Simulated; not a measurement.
# Cu2As2O7, r2SCAN: a self-consistent calculation at fixed positions

Program: an electronic-structure code (development build), plane waves with its own PAW datasets. The cell matches entry 4505378 of the Crystallography Open Database, at 1.020 times its volume per atom.

## Input

Lengths are in Å, energies in eV and positions fractional. Keys for the starting density, mixing and convergence are left out.

```yaml
crystal:
  lattice:
    - [3.572659, 4.166031, 0.0]
    - [3.572659, -4.166031, 0.0]
    - [1.691949, 0.0, -4.597083]
  atoms:
    - { symbol: Cu, position: [0.314, 0.686, 0.5] }
    - { symbol: Cu, position: [0.686, 0.314, 0.5] }
    - { symbol: As, position: [0.204, 0.204, 0.095] }
    - { symbol: As, position: [0.796, 0.796, 0.905] }
    - { symbol: O, position: [0.0, 0.0, 0.0] }
    - { symbol: O, position: [0.397, 0.397, 0.762] }
    - { symbol: O, position: [0.603, 0.603, 0.238] }
    - { symbol: O, position: [0.39, 0.06, 0.303] }
    - { symbol: O, position: [0.94, 0.61, 0.697] }
    - { symbol: O, position: [0.61, 0.94, 0.697] }
    - { symbol: O, position: [0.06, 0.39, 0.303] }
kpoints:
  mp_grid: { grid: [4, 4, 4], shift: [0.5, 0.5, 0.0] }
magnetization:
  spin_polarized: false
scf:
  occupations: { method: fermi_dirac }
  lower_state_search: "off"
hamiltonian:
  pseudopotentials: { kind: paw }
  xc: r2scan
basis:
  ecutwfc: 500
```

## Result

- Free energy: -26964.1086 eV per cell, -2451.2826 eV per atom (its zero depends on the PAW datasets)
- Energy extrapolated to zero smearing: -26964.0257 eV per cell
- Valence electrons: 110
- k-points at the start of the run: 22
- Spin: not polarised

Electrons near each atom are the smooth valence density's integral over a sphere (radii in Å: Cu 1.40, As 1.40, O 0.95). The spheres may overlap, only waves up to 11 Å⁻¹ are summed, and the values aren't ionic charges.

| Atom | Electrons |
|---|---|
| Cu 1 | 18.73 |
| Cu 2 | 18.73 |
| As 3 | 16.22 |
| As 4 | 16.22 |
| O 5 | 6.00 |
| O 6 | 5.78 |
| O 7 | 5.78 |
| O 8 | 5.70 |
| O 9 | 5.70 |
| O 10 | 5.70 |
| O 11 | 5.70 |

Long-wave Fourier components of the smooth valence density, as its integral over the cell times exp(-iG·r), in electrons:

| h k l | d, Å | Re | Im |
|---|---|---|---|
| 0 1 0 | 5.224 | -7.78 | 0.00 |
| 1 0 0 | 5.224 | -7.78 | 0.00 |
| 0 0 1 | 4.597 | -14.3 | 0.00 |
| 1 -1 0 | 4.166 | 6.11 | 0.00 |
| 0 1 1 | 4.031 | 5.95 | 0.00 |
| 1 0 1 | 4.031 | 5.95 | 0.00 |
| 1 1 0 | 3.353 | 1.89 | 0.00 |
| 1 1 1 | 3.307 | -54.4 | 0.00 |
| 1 -1 1 | 3.087 | 44.6 | 0.00 |
| 1 -1 -1 | 3.087 | 44.6 | 0.00 |
| 0 1 -1 | 3.066 | 33.3 | 0.00 |
| 1 0 -1 | 3.066 | 33.3 | 0.00 |
| 0 2 0 | 2.612 | -20.2 | 0.00 |
| 2 0 0 | 2.612 | -20.2 | 0.00 |

This state isn't known to be the ground state.
